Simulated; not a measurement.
# Mn6Rh2, PBE: a self-consistent calculation at fixed positions

Program: an electronic-structure code (development build), plane waves with its own PAW datasets. The cell is strained, with displaced atoms. It was generated, and needn't be a real material.

## Input

Lengths are in Å, energies in eV and positions fractional. Keys for the starting density, mixing and convergence are left out.

```yaml
crystal:
  lattice:
    - [7.601051, 0.033785, -0.075399]
    - [0.016893, 3.814409, -0.027065]
    - [-0.0377, -0.027065, 3.800801]
  atoms:
    - { symbol: Mn, position: [0.010808, 0.429642, 0.489857] }
    - { symbol: Mn, position: [0.478734, 0.476503, 0.483524] }
    - { symbol: Mn, position: [0.230079, 0.010827, 0.456677] }
    - { symbol: Mn, position: [0.751142, 0.043781, 0.474033] }
    - { symbol: Mn, position: [0.227921, 0.48945, 0.033551] }
    - { symbol: Mn, position: [0.770517, 0.510578, 0.977414] }
    - { symbol: Rh, position: [0.000437, 0.016301, 0.034847] }
    - { symbol: Rh, position: [0.495993, 0.002589, 0.005106] }
kpoints:
  mp_grid: { grid: [3, 5, 5], shift: [0.5, 0.5, 0.0] }
magnetization:
  spin_polarized: false
scf:
  occupations: { method: gaussian, width: 0.0648 }
  lower_state_search: "off"
hamiltonian:
  pseudopotentials: { kind: paw }
  xc: pbe
basis:
  ecutwfc: 420
```

## Result

- Free energy: -36195.6914 eV per cell, -4524.4614 eV per atom (its zero depends on the PAW datasets)
- Energy extrapolated to zero smearing: -36195.6767 eV per cell
- Valence electrons: 124
- k-points at the start of the run: 38
- Spin: not polarised

Electrons near each atom are the smooth valence density's integral over a sphere (radii in Å: Mn 1.40, Rh 1.40). The spheres may overlap, only waves up to 11 Å⁻¹ are summed, and the values aren't ionic charges.

| Atom | Electrons |
|---|---|
| Mn 1 | 14.95 |
| Mn 2 | 14.45 |
| Mn 3 | 14.84 |
| Mn 4 | 14.55 |
| Mn 5 | 14.74 |
| Mn 6 | 14.50 |
| Rh 7 | 16.58 |
| Rh 8 | 16.20 |

Long-wave Fourier components of the smooth valence density, as the integral over the cell of the density times exp(-iG·r), in electrons:

| h k l | d, Å | Re | Im |
|---|---|---|---|
| 1 0 0 | 7.600 | 5.69 | -3.14 |
| 0 1 0 | 3.814 | 2.40 | -12.4 |
| 0 0 1 | 3.800 | 1.60 | -11.1 |
| 2 0 0 | 3.800 | 2.27 | -0.90 |
| 1 0 -1 | 3.426 | 6.42 | 3.99 |
| 1 1 0 | 3.421 | -0.45 | -2.80 |
| 1 -1 0 | 3.397 | -0.98 | 5.81 |
| 1 0 1 | 3.372 | -4.20 | -0.54 |
| 2 0 -1 | 2.714 | 1.89 | 0.49 |
| 0 1 -1 | 2.711 | 1.35 | 12.1 |
| 2 1 0 | 2.704 | 0.77 | -6.37 |
| 2 -1 0 | 2.680 | 2.01 | 0.36 |
| 0 1 1 | 2.673 | -1.65 | 3.39 |
| 2 0 1 | 2.661 | -0.91 | 1.96 |

This state isn't known to be the ground state. Spin polarisation was switched off, and a magnetic state may lie much lower.
